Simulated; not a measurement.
# Mg8Er4, PBE: a self-consistent calculation at fixed positions

Program: an electronic-structure code (development build), plane waves with its own PAW datasets. The cell is a known structure type with other elements put in, then strained and with its atoms displaced. It was generated, and needn't be a real material.

## Input

Lengths are in Å, energies in eV and positions fractional. Keys for the starting density, mixing and convergence are left out.

```yaml
crystal:
  lattice:
    - [6.141122, -0.051918, 0.086993]
    - [-3.115524, 5.279692, -0.061749]
    - [0.140948, -0.034148, 9.697398]
  atoms:
    - { symbol: Mg, position: [0.812676, 0.651991, 0.248066] }
    - { symbol: Mg, position: [0.191775, 0.801845, 0.766279] }
    - { symbol: Mg, position: [0.302936, 0.126704, 0.244524] }
    - { symbol: Mg, position: [0.174767, 0.334923, 0.760529] }
    - { symbol: Mg, position: [0.818701, 0.140144, 0.247036] }
    - { symbol: Mg, position: [0.65832, 0.856214, 0.746081] }
    - { symbol: Er, position: [0.322434, 0.649369, 0.028936] }
    - { symbol: Er, position: [0.643584, 0.357954, 0.550999] }
    - { symbol: Er, position: [0.359987, 0.681075, 0.447157] }
    - { symbol: Er, position: [0.655929, 0.34572, 0.932754] }
    - { symbol: Mg, position: [0.964011, 0.003776, 0.976865] }
    - { symbol: Mg, position: [0.937572, 0.948923, 0.505763] }
kpoints:
  mp_grid: { grid: [4, 4, 2], shift: [0.5, 0.5, 0.5] }
magnetization:
  spin_polarized: false
scf:
  occupations: { method: fermi_dirac }
  lower_state_search: "off"
hamiltonian:
  pseudopotentials: { kind: paw }
  xc: pbe
basis:
  ecutwfc: 420
```

## Result

- Free energy: -63735.3337 eV per cell, -5311.2778 eV per atom (its zero depends on the PAW datasets)
- Energy extrapolated to zero smearing: -63734.1651 eV per cell
- Valence electrons: 168
- k-points at the start of the run: 16
- Spin: not polarised

Electrons near each atom are the smooth valence density's integral over a sphere (radii in Å: Mg 1.40, Er 1.40). The spheres may overlap, only waves up to 11 Å⁻¹ are summed, and the values aren't ionic charges.

| Atom | Electrons |
|---|---|
| Mg 1 | 8.94 |
| Mg 2 | 9.01 |
| Mg 3 | 8.90 |
| Mg 4 | 9.02 |
| Mg 5 | 8.92 |
| Mg 6 | 9.06 |
| Er 7 | 19.98 |
| Er 8 | 19.95 |
| Er 9 | 19.94 |
| Er 10 | 19.94 |
| Mg 11 | 9.00 |
| Mg 12 | 8.99 |

Long-wave Fourier components of the smooth valence density, as its integral over the cell times exp(-iG·r), in electrons:

| h k l | d, Å | Re | Im |
|---|---|---|---|
| 0 0 1 | 9.694 | 1.94 | 6.25 |
| 1 -1 0 | 5.340 | -5.26 | 3.37 |
| 1 0 0 | 5.262 | -19.2 | 3.44 |
| 0 1 0 | 5.253 | -14.0 | 6.45 |
| 0 0 2 | 4.847 | 24.1 | 10.7 |
| 1 -1 1 | 4.734 | -0.37 | 0.43 |
| 1 0 1 | 4.666 | 2.87 | -8.25 |
| 0 1 -1 | 4.631 | -6.88 | 0.27 |
| 1 -1 -1 | 4.622 | -7.23 | 5.02 |
| 0 1 1 | 4.606 | 3.96 | -8.93 |
| 1 0 -1 | 4.584 | 8.20 | -2.69 |
| 1 -1 2 | 3.640 | -12.0 | -1.22 |
| 1 0 2 | 3.603 | -17.6 | -0.85 |
| 0 1 -2 | 3.574 | -20.3 | 6.15 |

This state isn't known to be the ground state.
